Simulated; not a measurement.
# Yb2Cd4Rh4Y2, PBE: a self-consistent calculation at fixed positions

Program: an electronic-structure code (development build), plane waves with its own PAW datasets. The cell is a stack of two films. It was generated, and needn't be a real material.

## Input

Lengths are in Å, energies in eV and positions fractional. Keys for the starting density, mixing and convergence are left out.

```yaml
crystal:
  lattice:
    - [5.890441, 0.223793, -0.080043]
    - [2.18786, -4.262295, -0.031439]
    - [-0.1491, -0.00165, 10.80241]
  atoms:
    - { symbol: Yb, position: [0.068889, 0.626261, 0.449098] }
    - { symbol: Yb, position: [0.701304, 0.831131, 0.111047] }
    - { symbol: Cd, position: [0.102361, 0.120916, 0.213098] }
    - { symbol: Cd, position: [0.473604, 0.935011, 0.43334] }
    - { symbol: Cd, position: [0.674968, 0.332407, 0.341434] }
    - { symbol: Cd, position: [0.310762, 0.514598, 0.123853] }
    - { symbol: Rh, position: [0.978395, 0.893348, 0.895249] }
    - { symbol: Rh, position: [0.827955, 0.739056, 0.69144] }
    - { symbol: Rh, position: [0.503955, 0.89875, 0.881766] }
    - { symbol: Rh, position: [0.992841, 0.398525, 0.887982] }
    - { symbol: "Y", position: [0.155761, 0.06036, 0.660828] }
    - { symbol: "Y", position: [0.488606, 0.408855, 0.746253] }
kpoints:
  mp_grid: { grid: [4, 4, 2], shift: [0.0, 0.5, 0.0] }
magnetization:
  spin_polarized: false
scf:
  occupations: { method: fermi_dirac }
  lower_state_search: "off"
hamiltonian:
  pseudopotentials: { kind: paw }
  xc: pbe
basis:
  ecutwfc: 420
```

## Result

- Free energy: -93918.5162 eV per cell, -7826.5430 eV per atom (its zero depends on the PAW datasets)
- Energy extrapolated to zero smearing: -93918.2844 eV per cell
- Valence electrons: 218
- k-points at the start of the run: 16
- Spin: not polarised

Electrons near each atom are the smooth valence density's integral over a sphere (radii in Å: Yb 1.40, Cd 1.40, Rh 1.40, Y 1.40). The spheres may overlap, only waves up to 11 Å⁻¹ are summed, and the values aren't ionic charges.

| Atom | Electrons |
|---|---|
| Yb 1 | 22.03 |
| Yb 2 | 22.06 |
| Cd 3 | 18.80 |
| Cd 4 | 18.84 |
| Cd 5 | 18.82 |
| Cd 6 | 18.77 |
| Rh 7 | 16.38 |
| Rh 8 | 16.25 |
| Rh 9 | 16.26 |
| Rh 10 | 16.36 |
| Y 11 | 9.01 |
| Y 12 | 8.92 |

Long-wave Fourier components of the smooth valence density, as its integral over the cell times exp(-iG·r), in electrons:

| h k l | d, Å | Re | Im |
|---|---|---|---|
| 0 0 1 | 10.799 | 11.7 | -12.6 |
| 0 0 2 | 5.400 | -6.01 | 21.0 |
| 1 0 0 | 5.341 | 12.6 | 5.52 |
| 1 0 -1 | 4.835 | 9.76 | -7.93 |
| 1 0 1 | 4.742 | -4.23 | 17.6 |
| 1 1 0 | 4.400 | -30.2 | 7.32 |
| 0 1 0 | 4.342 | 8.72 | 28.7 |
| 1 1 -1 | 4.105 | -3.83 | 12.2 |
| 1 1 1 | 4.045 | -3.94 | -16.2 |
| 0 1 -1 | 4.031 | 22.1 | -1.15 |
| 0 1 1 | 4.027 | -8.09 | 7.22 |
| 1 0 -2 | 3.844 | 5.81 | -10.1 |
| 1 0 2 | 3.752 | -8.24 | -4.34 |
| 0 0 3 | 3.600 | -30.1 | -26.0 |

This state isn't known to be the ground state.
